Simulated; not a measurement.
# O6CdV2, a composed functional: a self-consistent calculation at fixed positions

Program: an electronic-structure code (development build), plane waves with its own PAW datasets. The cell matches entry 1527174 of the Crystallography Open Database, at 1.025 times its volume per atom.

## Input

Lengths are in Å, energies in eV and positions fractional. Keys for the starting density, mixing and convergence are left out.

```yaml
crystal:
  lattice:
    - [4.71771222, 1.79856792, 0.0]
    - [4.71771222, -1.79856792, 0.0]
    - [2.63610173, 0.0, -6.52458743]
  atoms:
    - { symbol: O, position: [0.306, 0.306, 0.5623] }
    - { symbol: O, position: [0.694, 0.694, 0.4377] }
    - { symbol: Cd, position: [0.0, 0.0, 0.0] }
    - { symbol: V, position: [0.188, 0.188, 0.3603] }
    - { symbol: V, position: [0.812, 0.812, 0.6397] }
    - { symbol: O, position: [0.331, 0.331, 0.1265] }
    - { symbol: O, position: [0.669, 0.669, 0.8735] }
    - { symbol: O, position: [0.027, 0.027, 0.3024] }
    - { symbol: O, position: [0.973, 0.973, 0.6976] }
kpoints:
  mp_grid: { grid: [5, 5, 3], shift: [0.5, 0.5, 0.0] }
magnetization:
  spin_polarized: false
scf:
  occupations: { method: methfessel_paxton, width: 0.0633 }
  lower_state_search: "off"
hamiltonian:
  pseudopotentials: { kind: paw }
  xc: { exchange: r2scan, correlation: pbesol }
basis:
  ecutwfc: 500
```

## Result

- Free energy: -17543.0569 eV per cell, -1949.2285 eV per atom (its zero depends on the PAW datasets)
- Energy extrapolated to zero smearing: -17543.0569 eV per cell
- Valence electrons: 82
- k-points at the start of the run: 24
- Spin: not polarised

Electrons near each atom are the smooth valence density's integral over a sphere (radii in Å: O 0.95, Cd 1.40, V 1.40). The spheres may overlap, only waves up to 11 Å⁻¹ are summed, and the values aren't ionic charges.

| Atom | Electrons |
|---|---|
| O 1 | 5.79 |
| O 2 | 5.79 |
| Cd 3 | 18.57 |
| V 4 | 13.97 |
| V 5 | 13.97 |
| O 6 | 5.72 |
| O 7 | 5.72 |
| O 8 | 5.71 |
| O 9 | 5.71 |

Long-wave Fourier components of the smooth valence density, as its integral over the cell times exp(-iG·r), in electrons:

| h k l | d, Å | Re | Im |
|---|---|---|---|
| 0 0 1 | 6.525 | -2.79 | 0.00 |
| 1 1 1 | 4.495 | 15.3 | 0.00 |
| 1 1 0 | 4.374 | -1.66 | 0.00 |
| 0 1 0 | 3.327 | 22.2 | 0.00 |
| 1 0 0 | 3.327 | 22.2 | 0.00 |
| 1 1 2 | 3.266 | 30.4 | 0.00 |
| 0 0 2 | 3.262 | 9.92 | 0.00 |
| 0 1 1 | 3.151 | -9.15 | 0.00 |
| 1 0 1 | 3.151 | -9.15 | 0.00 |
| 1 1 -1 | 3.131 | 30.2 | 0.00 |
| 0 1 -1 | 2.806 | 20.9 | 0.00 |
| 1 0 -1 | 2.806 | 20.9 | 0.00 |
| 0 1 2 | 2.515 | 4.44 | 0.00 |
| 1 0 2 | 2.515 | 4.44 | 0.00 |

This state isn't known to be the ground state.
